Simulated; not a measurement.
# LaBAl2Ru2, PBE: a self-consistent calculation at fixed positions

Program: an electronic-structure code (development build), plane waves with its own PAW datasets. The cell is strained, with displaced atoms. It was generated, and needn't be a real material.

## Input

Lengths are in Å, energies in eV and positions fractional. Keys for the starting density, mixing and convergence are left out.

```yaml
crystal:
  lattice:
    - [4.292412, 0.005646, -0.000725]
    - [0.005646, 4.299398, -0.000686]
    - [-0.000974, -0.000923, 5.777878]
  atoms:
    - { symbol: La, position: [0.991282, 0.986034, 0.506824] }
    - { symbol: B, position: [0.038089, 0.960899, 0.994581] }
    - { symbol: Al, position: [0.489193, 0.497119, 0.265964] }
    - { symbol: Al, position: [0.510269, 0.507389, 0.743823] }
    - { symbol: Ru, position: [0.006708, 0.540058, 0.991596] }
    - { symbol: Ru, position: [0.518304, 0.99746, 0.011503] }
kpoints:
  mp_grid: { grid: [4, 4, 3], shift: [0.5, 0.0, 0.5] }
magnetization:
  spin_polarized: false
scf:
  occupations: { method: fermi_dirac }
  lower_state_search: "off"
hamiltonian:
  pseudopotentials: { kind: paw }
  xc: pbe
basis:
  ecutwfc: 420
```

## Result

- Free energy: -19241.2630 eV per cell, -3206.8772 eV per atom (its zero depends on the PAW datasets)
- Energy extrapolated to zero smearing: -19241.2139 eV per cell
- Valence electrons: 52
- k-points at the start of the run: 24
- Spin: not polarised

Electrons near each atom are the smooth valence density's integral over a sphere (radii in Å: La 1.40, B 1.15, Al 1.40, Ru 1.40). The spheres may overlap, only waves up to 11 Å⁻¹ are summed, and the values aren't ionic charges.

| Atom | Electrons |
|---|---|
| La 1 | 8.19 |
| B 2 | 3.33 |
| Al 3 | 2.23 |
| Al 4 | 2.27 |
| Ru 5 | 15.48 |
| Ru 6 | 15.31 |

Long-wave Fourier components of the smooth valence density, as its integral over the cell times exp(-iG·r), in electrons:

| h k l | d, Å | Re | Im |
|---|---|---|---|
| 0 0 1 | 5.778 | 21.8 | 0.17 |
| 0 1 0 | 4.299 | 6.04 | 4.44 |
| 1 0 0 | 4.292 | 5.71 | 0.76 |
| 0 1 -1 | 3.450 | -2.64 | 3.99 |
| 0 1 1 | 3.449 | -3.09 | 1.79 |
| 1 0 -1 | 3.446 | -3.13 | -1.53 |
| 1 0 1 | 3.445 | -3.12 | 1.75 |
| 1 1 0 | 3.042 | -12.6 | 4.44 |
| 1 -1 0 | 3.034 | -12.9 | -1.61 |
| 0 0 2 | 2.889 | 22.4 | -0.53 |
| 1 1 -1 | 2.692 | -18.9 | 2.62 |
| 1 1 1 | 2.691 | -19.0 | 3.33 |
| 1 -1 -1 | 2.686 | -19.4 | -1.52 |
| 1 -1 1 | 2.686 | -19.0 | -0.83 |

This state isn't known to be the ground state.
